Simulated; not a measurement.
# NaO2Co, PBEsol +U with spin-orbit coupling: a self-consistent calculation at fixed positions

Program: an electronic-structure code (development build), plane waves with its own PAW datasets. The cell is a known structure type with other elements put in, then strained and with its atoms displaced. It was generated, and needn't be a real material.

## Input

Lengths are in Å, energies in eV and positions fractional. Keys for the starting density, mixing and convergence are left out.

```yaml
crystal:
  lattice:
    - [3.129567, -0.025607, 0.030907]
    - [-1.58696, 2.67831, -0.031136]
    - [0.066436, -1.807264, 5.071254]
  atoms:
    - { symbol: Na, position: [0.987855, 0.963306, 0.952308] }
    - { symbol: O, position: [0.279329, 0.498612, 0.670111] }
    - { symbol: O, position: [0.701564, 0.528693, 0.30522] }
    - { symbol: Co, position: [0.487994, 0.990758, 0.50801], spin: 3, spin_axis: [0.01234, -0.33567, 0.9419] }
kpoints:
  mp_grid: { grid: [7, 7, 4], shift: [0.0, 0.0, 0.5] }
magnetization:
  noncollinear: true
  spin_orbit: true
scf:
  occupations: { method: fermi_dirac, width: 0.0845 }
hamiltonian:
  pseudopotentials: { kind: paw_fr }
  xc: pbesol
  hubbard:
    projectors: all-electron-ortho-atomic
    sites: [{ species: Co, l: d, u: 3.26, j: 0.45 }]
basis:
  ecutwfc: 420
```

## Result

- Free energy: -7688.6890 eV per cell, -1922.1723 eV per atom (its zero depends on the PAW datasets)
- Energy extrapolated to zero smearing: -7688.6890 eV per cell
- Valence electrons: 38
- k-points at the start of the run: 196
- Spin: spinor wavefunctions
- Total spin moment of the cell: about (-0.3, -0.2, 0.0) μB

Electrons near each atom are the smooth valence density's integral over a sphere (radii in Å: Na 1.40, O 0.95, Co 1.39). The spheres may overlap, only waves up to 11 Å⁻¹ are summed, and the values aren't ionic charges. The spin moments are the program's own, under a smooth weight round each atom that overlaps its neighbours', so an atom can show some of a neighbour's spin and they needn't add up to the total.

| Atom | Electrons | Spin moment (x, y, z), μB |
|---|---|---|
| Na 1 | 8.51 | 0.00, 0.00, 0.00 |
| O 2 | 5.70 | -0.06, -0.03, -0.01 |
| O 3 | 5.57 | -0.02, -0.02, -0.02 |
| Co 4 | 17.28 | -0.21, -0.14, 0.02 |

Eigenvalues of the Hubbard occupation matrices (spin and orbital together):

- Co 4 3d: 0.25 0.31 0.41 0.42 0.98 0.99 0.99 0.99 0.99 0.99

Long-wave Fourier components of the smooth valence density, as its integral over the cell times exp(-iG·r), in electrons:

| h k l | d, Å | Re | Im |
|---|---|---|---|
| 0 0 1 | 5.060 | -11.9 | 2.70 |
| 1 -1 0 | 2.664 | -2.74 | -0.77 |
| 1 0 0 | 2.643 | -7.28 | -0.54 |
| 0 1 -1 | 2.630 | -2.66 | -2.07 |
| 1 -1 1 | 2.578 | 9.87 | -1.26 |
| 0 0 2 | 2.530 | 11.1 | 1.52 |
| 1 0 -1 | 2.518 | 11.1 | 0.17 |
| 0 1 0 | 2.506 | 9.53 | 2.74 |
| 1 0 1 | 2.200 | 22.1 | 3.23 |
| 0 1 -2 | 2.193 | 20.2 | -1.62 |
| 1 -1 -1 | 2.186 | 20.2 | -1.45 |
| 1 -1 2 | 2.049 | -2.00 | 4.01 |
| 1 0 -2 | 1.998 | 0.46 | -4.82 |
| 0 1 1 | 1.991 | -2.07 | 2.56 |

This state isn't known to be the ground state.
